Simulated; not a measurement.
# Si4Hf4, r2SCAN: a self-consistent calculation at fixed positions

Program: an electronic-structure code (development build), plane waves with its own PAW datasets. The cell matches entry 1538648 of the Crystallography Open Database, at 1.037 times its volume per atom.

## Input

Lengths are in Å, energies in eV and positions fractional. Keys for the starting density, mixing and convergence are left out.

```yaml
crystal:
  lattice:
    - [6.972281, 0.0, 0.0]
    - [0.0, 3.8176, 0.0]
    - [0.0, 0.0, 5.286141]
  atoms:
    - { symbol: Si, position: [0.04, 0.25, 0.63] }
    - { symbol: Si, position: [0.46, 0.75, 0.13] }
    - { symbol: Si, position: [0.54, 0.25, 0.87] }
    - { symbol: Si, position: [0.96, 0.75, 0.37] }
    - { symbol: Hf, position: [0.178, 0.25, 0.124] }
    - { symbol: Hf, position: [0.322, 0.75, 0.624] }
    - { symbol: Hf, position: [0.678, 0.25, 0.376] }
    - { symbol: Hf, position: [0.822, 0.75, 0.876] }
kpoints:
  mp_grid: { grid: [3, 5, 4], shift: [0.5, 0.0, 0.5] }
magnetization:
  spin_polarized: false
scf:
  occupations: { method: fermi_dirac, width: 0.098 }
  lower_state_search: "off"
hamiltonian:
  pseudopotentials: { kind: paw }
  xc: r2scan
basis:
  ecutwfc: 500
```

## Result

- Free energy: -65495.1979 eV per cell, -8186.8997 eV per atom (its zero depends on the PAW datasets)
- Energy extrapolated to zero smearing: -65495.1579 eV per cell
- Valence electrons: 120
- k-points at the start of the run: 12
- Spin: not polarised

Electrons near each atom are the smooth valence density's integral over a sphere (radii in Å: Si 1.40, Hf 1.40). The spheres may overlap, only waves up to 11 Å⁻¹ are summed, and the values aren't ionic charges.

| Atom | Electrons |
|---|---|
| Si 1 | 3.78 |
| Si 2 | 3.78 |
| Si 3 | 3.78 |
| Si 4 | 3.78 |
| Hf 5 | 24.02 |
| Hf 6 | 24.02 |
| Hf 7 | 24.02 |
| Hf 8 | 24.02 |

Long-wave Fourier components of the smooth valence density, as its integral over the cell times exp(-iG·r), in electrons:

| h k l | d, Å | Re | Im |
|---|---|---|---|
| 1 0 1 | 4.212 | 20.3 | 0.00 |
| 1 0 -1 | 4.212 | 20.3 | 0.00 |
| 2 0 0 | 3.486 | -41.6 | 0.00 |
| 0 1 1 | 3.095 | -46.3 | 0.00 |
| 0 1 -1 | 3.095 | 46.3 | 0.00 |
| 2 0 1 | 2.910 | -36.1 | 0.00 |
| 2 0 -1 | 2.910 | 36.1 | 0.00 |
| 1 1 1 | 2.829 | -42.0 | 0.00 |
| 1 1 -1 | 2.829 | -42.0 | 0.00 |
| 1 -1 1 | 2.829 | 42.0 | 0.00 |
| 1 -1 -1 | 2.829 | 42.0 | 0.00 |
| 0 0 2 | 2.643 | 0.55 | 0.00 |
| 2 1 0 | 2.574 | -49.9 | 0.00 |
| 2 -1 0 | 2.574 | 49.9 | 0.00 |

This state isn't known to be the ground state.
